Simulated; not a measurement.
# Rh4Eu2, LDA: a self-consistent calculation at fixed positions

Program: an electronic-structure code (development build), plane waves with its own PAW datasets. The cell is strained, with displaced atoms. It was generated, and needn't be a real material.

## Input

Lengths are in Å, energies in eV and positions fractional. Keys for the starting density, mixing and convergence are left out.

```yaml
crystal:
  lattice:
    - [-0.007619, 3.828351, 3.817853]
    - [3.825644, -0.010105, 3.820339]
    - [3.820728, 3.825921, -0.005189]
  atoms:
    - { symbol: Rh, position: [0.623786, 0.636131, 0.620858] }
    - { symbol: Rh, position: [0.125507, 0.622067, 0.625581] }
    - { symbol: Rh, position: [0.632711, 0.630463, 0.119307] }
    - { symbol: Rh, position: [0.639301, 0.119161, 0.619002] }
    - { symbol: Eu, position: [0.006284, 0.997202, 0.009209] }
    - { symbol: Eu, position: [0.261613, 0.239347, 0.250264] }
kpoints:
  mp_grid: { grid: [4, 4, 4], shift: [0.5, 0.5, 0.0] }
magnetization:
  spin_polarized: false
scf:
  occupations: { method: fermi_dirac }
  lower_state_search: "off"
hamiltonian:
  pseudopotentials: { kind: paw }
  xc: lda
basis:
  ecutwfc: 420
```

## Result

- Free energy: -42237.1939 eV per cell, -7039.5323 eV per atom (its zero depends on the PAW datasets)
- Energy extrapolated to zero smearing: -42236.3656 eV per cell
- Valence electrons: 102
- k-points at the start of the run: 32
- Spin: not polarised

Electrons near each atom are the smooth valence density's integral over a sphere (radii in Å: Rh 1.40, Eu 1.40). The spheres may overlap, only waves up to 11 Å⁻¹ are summed, and the values aren't ionic charges.

| Atom | Electrons |
|---|---|
| Rh 1 | 16.27 |
| Rh 2 | 16.27 |
| Rh 3 | 16.27 |
| Rh 4 | 16.28 |
| Eu 5 | 14.83 |
| Eu 6 | 14.83 |

Long-wave Fourier components of the smooth valence density, as its integral over the cell times exp(-iG·r), in electrons:

| h k l | d, Å | Re | Im |
|---|---|---|---|
| 0 1 0 | 4.426 | -4.55 | 8.02 |
| 1 0 0 | 4.422 | -6.27 | 7.31 |
| 0 0 1 | 4.418 | -6.88 | 5.63 |
| 1 1 1 | 4.410 | -6.68 | -7.47 |
| 1 0 1 | 3.832 | -0.01 | -0.24 |
| 0 1 1 | 3.827 | -1.31 | -1.25 |
| 1 1 0 | 3.822 | -1.36 | -0.14 |
| 1 -1 0 | 2.712 | 17.2 | 0.36 |
| 0 1 -1 | 2.709 | 17.2 | 1.23 |
| 1 0 -1 | 2.705 | 17.2 | -1.06 |
| 1 1 2 | 2.704 | 17.1 | -0.77 |
| 2 1 1 | 2.703 | 17.0 | -3.48 |
| 1 2 1 | 2.703 | 17.2 | 0.31 |
| 1 -1 1 | 2.313 | 16.6 | -20.7 |

This state isn't known to be the ground state.
